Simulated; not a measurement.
# Rb4S4Br4, a composed functional: a self-consistent calculation at fixed positions

Program: an electronic-structure code (development build), plane waves with its own PAW datasets. The cell is a known structure type with other elements put in, at an estimated volume. It was generated, and needn't be a real material.

## Input

Lengths are in Å, energies in eV and positions fractional. Keys for the starting density, mixing and convergence are left out.

```yaml
crystal:
  lattice:
    - [8.328979, 0.0, 0.0]
    - [0.0, 10.073702, 0.0]
    - [0.0, 0.0, 4.164489]
  atoms:
    - { symbol: Rb, position: [0.138, 0.135, 0.25] }
    - { symbol: Rb, position: [0.862, 0.865, 0.75] }
    - { symbol: Rb, position: [0.638, 0.365, 0.25] }
    - { symbol: Rb, position: [0.362, 0.635, 0.75] }
    - { symbol: S, position: [0.8, 0.04, 0.25] }
    - { symbol: S, position: [0.2, 0.96, 0.75] }
    - { symbol: S, position: [0.3, 0.46, 0.25] }
    - { symbol: S, position: [0.7, 0.54, 0.75] }
    - { symbol: Br, position: [0.48, 0.82, 0.25] }
    - { symbol: Br, position: [0.52, 0.18, 0.75] }
    - { symbol: Br, position: [0.98, 0.68, 0.25] }
    - { symbol: Br, position: [0.02, 0.32, 0.75] }
kpoints:
  mp_grid: { grid: [2, 2, 4], shift: [0.5, 0.5, 0.5] }
magnetization:
  spin_polarized: false
scf:
  occupations: { method: methfessel_paxton, width: 0.0484 }
  lower_state_search: "off"
hamiltonian:
  pseudopotentials: { kind: paw }
  xc: { exchange: r2scan, correlation: pbesol }
basis:
  ecutwfc: 500
```

## Result

- Free energy: -27966.4912 eV per cell, -2330.5409 eV per atom (its zero depends on the PAW datasets)
- Energy extrapolated to zero smearing: -27966.4923 eV per cell
- Valence electrons: 88
- k-points at the start of the run: 2
- Spin: not polarised

Electrons near each atom are the smooth valence density's integral over a sphere (radii in Å: Rb 1.40, S 1.32, Br 1.40). The spheres may overlap, only waves up to 11 Å⁻¹ are summed, and the values aren't ionic charges.

| Atom | Electrons |
|---|---|
| Rb 1 | 7.61 |
| Rb 2 | 7.61 |
| Rb 3 | 7.61 |
| Rb 4 | 7.61 |
| S 5 | 5.01 |
| S 6 | 5.01 |
| S 7 | 5.01 |
| S 8 | 5.01 |
| Br 9 | 5.97 |
| Br 10 | 5.97 |
| Br 11 | 5.97 |
| Br 12 | 5.97 |

Long-wave Fourier components of the smooth valence density, as its integral over the cell times exp(-iG·r), in electrons:

| h k l | d, Å | Re | Im |
|---|---|---|---|
| 1 1 0 | 6.419 | 8.70 | 0.00 |
| 1 -1 0 | 6.419 | 8.70 | 0.00 |
| 0 2 0 | 5.037 | -0.68 | 0.00 |
| 1 2 0 | 4.310 | -8.81 | 0.00 |
| 1 -2 0 | 4.310 | 8.81 | 0.00 |
| 2 0 0 | 4.165 | 0.94 | 0.00 |
| 2 1 0 | 3.849 | -17.7 | 0.00 |
| 2 -1 0 | 3.849 | 17.7 | 0.00 |
| 0 1 1 | 3.849 | -5.05 | 0.00 |
| 0 1 -1 | 3.849 | 5.05 | 0.00 |
| 1 1 1 | 3.494 | 1.19 | 0.00 |
| 1 1 -1 | 3.494 | -1.19 | 0.00 |
| 1 -1 1 | 3.494 | 1.19 | 0.00 |
| 1 -1 -1 | 3.494 | -1.19 | 0.00 |

This state isn't known to be the ground state.
